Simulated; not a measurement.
# Cs2Sm2Hg2Se6, PBE: a self-consistent calculation at fixed positions

Program: an electronic-structure code (development build), plane waves with its own PAW datasets. The cell matches entry 4313800 of the Crystallography Open Database, at 0.998 times its volume per atom.

## Input

Lengths are in Å, energies in eV and positions fractional. Keys for the starting density, mixing and convergence are left out.

```yaml
crystal:
  lattice:
    - [4.291239, 0.0, 0.0]
    - [2.14562, -7.933157, 0.0]
    - [0.0, 0.0, -11.134799]
  atoms:
    - { symbol: Cs, position: [0.74314, 0.51372, 0.75] }
    - { symbol: Cs, position: [0.25686, 0.48628, 0.25] }
    - { symbol: Sm, position: [0.0, 0.0, 0.0] }
    - { symbol: Sm, position: [0.0, 0.0, 0.5] }
    - { symbol: Hg, position: [0.45454, 0.09092, 0.75] }
    - { symbol: Hg, position: [0.54546, 0.90908, 0.25] }
    - { symbol: Se, position: [0.37724, 0.24552, 0.95436] }
    - { symbol: Se, position: [0.62276, 0.75448, 0.45436] }
    - { symbol: Se, position: [0.62276, 0.75448, 0.04564] }
    - { symbol: Se, position: [0.37724, 0.24552, 0.54564] }
    - { symbol: Se, position: [0.06078, 0.87844, 0.75] }
    - { symbol: Se, position: [0.93922, 0.12156, 0.25] }
kpoints:
  mp_grid: { grid: [4, 3, 2], shift: [0.0, 0.5, 0.0] }
magnetization:
  spin_polarized: false
scf:
  occupations: { method: fermi_dirac }
  lower_state_search: "off"
hamiltonian:
  pseudopotentials: { kind: paw }
  xc: pbe
basis:
  ecutwfc: 420
```

## Result

- Free energy: -88277.4985 eV per cell, -7356.4582 eV per atom (its zero depends on the PAW datasets)
- Energy extrapolated to zero smearing: -88276.6929 eV per cell
- Valence electrons: 186
- k-points at the start of the run: 14
- Spin: not polarised

Electrons near each atom are the smooth valence density's integral over a sphere (radii in Å: Cs 1.40, Sm 1.40, Hg 1.40, Se 1.40). The spheres may overlap, only waves up to 11 Å⁻¹ are summed, and the values aren't ionic charges.

| Atom | Electrons |
|---|---|
| Cs 1 | 6.71 |
| Cs 2 | 6.71 |
| Sm 3 | 13.64 |
| Sm 4 | 13.64 |
| Hg 5 | 18.66 |
| Hg 6 | 18.66 |
| Se 7 | 15.05 |
| Se 8 | 15.05 |
| Se 9 | 15.05 |
| Se 10 | 15.05 |
| Se 11 | 15.06 |
| Se 12 | 15.06 |

Long-wave Fourier components of the smooth valence density, as its integral over the cell times exp(-iG·r), in electrons:

| h k l | d, Å | Re | Im |
|---|---|---|---|
| 0 1 0 | 7.933 | 68.3 | 0.00 |
| 0 1 1 | 6.461 | 14.4 | 0.00 |
| 0 1 -1 | 6.461 | -14.4 | 0.00 |
| 0 0 2 | 5.567 | -1.61 | 0.00 |
| 0 1 2 | 4.557 | -10.9 | 0.00 |
| 0 1 -2 | 4.557 | -10.9 | 0.00 |
| 1 0 0 | 4.142 | -20.8 | 0.00 |
| 1 1 0 | 4.142 | -20.8 | 0.00 |
| 0 2 0 | 3.967 | -6.53 | 0.00 |
| 1 0 1 | 3.882 | 18.7 | 0.00 |
| 1 0 -1 | 3.882 | -18.7 | 0.00 |
| 1 1 1 | 3.882 | -18.7 | 0.00 |
| 1 1 -1 | 3.882 | 18.7 | 0.00 |
| 0 2 1 | 3.737 | 3.88 | 0.00 |

This state isn't known to be the ground state.
